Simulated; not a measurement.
# Mo2O4, PBE: a self-consistent calculation at fixed positions

Program: an electronic-structure code (development build), plane waves with its own PAW datasets. The cell is a known structure type with other elements put in, at an estimated volume. It was generated, and needn't be a real material.

## Input

Lengths are in Å, energies in eV and positions fractional. Keys for the starting density, mixing and convergence are left out.

```yaml
crystal:
  lattice:
    - [4.674384, 0.0, 0.0]
    - [0.0, 4.674384, 0.0]
    - [0.0, 0.0, 3.010057]
  atoms:
    - { symbol: Mo, position: [0.0, 0.0, 0.0], spin: 2, spin_axis: [-0.12669, 0.41872, 0.89924] }
    - { symbol: Mo, position: [0.5, 0.5, 0.5], spin: 2, spin_axis: [0.48139, -0.81746, -0.31625] }
    - { symbol: O, position: [0.3053, 0.3053, 0.0] }
    - { symbol: O, position: [0.1947, 0.8053, 0.5] }
    - { symbol: O, position: [0.6947, 0.6947, 0.0] }
    - { symbol: O, position: [0.8053, 0.1947, 0.5] }
kpoints:
  mp_grid: { grid: [4, 4, 6], shift: [0.5, 0.5, 0.0] }
magnetization:
  noncollinear: true
  spin_orbit: false
scf:
  occupations: { method: fermi_dirac, width: 0.0158 }
hamiltonian:
  pseudopotentials: { kind: paw }
  xc: pbe
basis:
  ecutwfc: 420
```

## Result

- Free energy: -12182.1232 eV per cell, -2030.3539 eV per atom (its zero depends on the PAW datasets)
- Energy extrapolated to zero smearing: -12182.1215 eV per cell
- Valence electrons: 52
- k-points at the start of the run: 12
- Spin: spinor wavefunctions
- Total spin moment of the cell: about (0.0, 0.0, 0.0) μB

Electrons near each atom are the smooth valence density's integral over a sphere (radii in Å: Mo 1.40, O 0.95). The spheres may overlap, only waves up to 11 Å⁻¹ are summed, and the values aren't ionic charges. The spin moments are the program's own, under a smooth weight round each atom that overlaps its neighbours', so an atom can show some of a neighbour's spin and they needn't add up to the total.

| Atom | Electrons | Spin moment (x, y, z), μB |
|---|---|---|
| Mo 1 | 13.34 | -0.18, 0.36, 0.36 |
| Mo 2 | 13.34 | 0.18, -0.37, -0.35 |
| O 3 | 5.81 | 0.02, -0.03, -0.03 |
| O 4 | 5.81 | -0.02, 0.03, 0.03 |
| O 5 | 5.81 | 0.02, -0.03, -0.03 |
| O 6 | 5.81 | -0.02, 0.03, 0.03 |

Long-wave Fourier components of the smooth valence density, as its integral over the cell times exp(-iG·r), in electrons:

| h k l | d, Å | Re | Im |
|---|---|---|---|
| 1 1 0 | 3.305 | 18.7 | 0.00 |
| 1 -1 0 | 3.305 | 18.7 | 0.00 |
| 0 1 1 | 2.531 | 7.25 | 0.00 |
| 0 1 -1 | 2.531 | 7.25 | 0.00 |
| 1 0 1 | 2.531 | 7.25 | 0.00 |
| 1 0 -1 | 2.531 | 7.25 | 0.00 |
| 0 2 0 | 2.337 | 0.13 | 0.00 |
| 2 0 0 | 2.337 | 0.13 | 0.00 |
| 1 1 1 | 2.225 | -12.2 | 0.00 |
| 1 1 -1 | 2.225 | -12.2 | 0.00 |
| 1 -1 1 | 2.225 | 12.2 | 0.00 |
| 1 -1 -1 | 2.225 | 12.2 | 0.00 |
| 1 2 0 | 2.090 | 7.76 | 0.00 |
| 1 -2 0 | 2.090 | -7.76 | 0.00 |

This state isn't known to be the ground state.
